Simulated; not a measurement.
# DyBr6LiRb2, PBE: a self-consistent calculation at fixed positions

Program: an electronic-structure code (development build), plane waves with its own PAW datasets. The cell is strained, with displaced atoms. It was generated, and needn't be a real material.

## Input

Lengths are in Å, energies in eV and positions fractional. Keys for the starting density, mixing and convergence are left out.

```yaml
crystal:
  lattice:
    - [-0.142234, 7.862435, -0.102307]
    - [7.70863, -0.142234, -0.285927]
    - [3.988053, 3.9334, -5.661873]
  atoms:
    - { symbol: Dy, position: [0.014943, 0.997006, 0.01117] }
    - { symbol: Br, position: [0.249776, 0.255377, 0.492044] }
    - { symbol: Br, position: [0.757013, 0.757237, 0.503126] }
    - { symbol: Li, position: [0.506169, 0.511481, 0.995136] }
    - { symbol: Br, position: [0.269752, 0.238681, 0.97992] }
    - { symbol: Br, position: [0.2524, 0.741585, 0.019223] }
    - { symbol: Br, position: [0.760079, 0.74149, 0.016341] }
    - { symbol: Br, position: [0.774358, 0.272456, 0.958385] }
    - { symbol: Rb, position: [0.767753, 0.270888, 0.475606] }
    - { symbol: Rb, position: [0.231176, 0.736873, 0.515603] }
kpoints:
  mp_grid: { grid: [3, 3, 4], shift: [0.5, 0.5, 0.5] }
magnetization:
  spin_polarized: true
scf:
  occupations: { method: fermi_dirac }
hamiltonian:
  pseudopotentials: { kind: paw }
  xc: pbe
basis:
  ecutwfc: 420
```

## Result

- Free energy: -34061.0593 eV per cell, -3406.1059 eV per atom (its zero depends on the PAW datasets)
- Energy extrapolated to zero smearing: -34060.9669 eV per cell
- Valence electrons: 83
- k-points at the start of the run: 18
- Spin: collinear
- Total spin moment of the cell: about 5.0 μB

Electrons near each atom are the smooth valence density's integral over a sphere (radii in Å: Dy 1.40, Br 1.40, Li 1.40, Rb 1.40). The spheres may overlap, only waves up to 11 Å⁻¹ are summed, and the values aren't ionic charges. The spin moments are the program's own, from other spheres that don't overlap.

| Atom | Electrons | Spin moment, μB |
|---|---|---|
| Dy 1 | 17.83 | 4.81 |
| Br 2 | 6.11 | 0.01 |
| Br 3 | 6.14 | 0.01 |
| Li 4 | 2.48 | 0.00 |
| Br 5 | 6.19 | 0.02 |
| Br 6 | 6.13 | 0.01 |
| Br 7 | 6.13 | 0.02 |
| Br 8 | 6.10 | 0.01 |
| Rb 9 | 7.43 | 0.00 |
| Rb 10 | 7.43 | 0.00 |

Long-wave Fourier components of the smooth valence density, as its integral over the cell times exp(-iG·r), in electrons:

| h k l | d, Å | Re | Im |
|---|---|---|---|
| 0 1 1 | 6.520 | 16.8 | -0.60 |
| 1 0 1 | 6.463 | 13.8 | -2.77 |
| 1 0 0 | 6.291 | 17.2 | -1.54 |
| 0 1 0 | 6.073 | 12.3 | 0.57 |
| 1 -1 0 | 5.602 | 16.3 | -3.28 |
| 0 0 1 | 5.455 | 16.2 | -0.77 |
| 1 1 1 | 5.393 | 16.3 | -3.62 |
| 1 1 2 | 3.982 | 18.9 | -2.47 |
| 1 -1 -1 | 3.977 | 19.0 | -1.11 |
| 2 0 1 | 3.928 | 18.7 | -1.40 |
| 0 2 1 | 3.844 | 19.0 | -2.45 |
| 1 -1 1 | 3.843 | 18.7 | -3.66 |
| 1 1 0 | 3.704 | 18.2 | -1.78 |
| 1 -2 -1 | 3.394 | 12.4 | -1.20 |

This state isn't known to be the ground state. An open f shell has many self-consistent states, and a run often ends in a higher one.
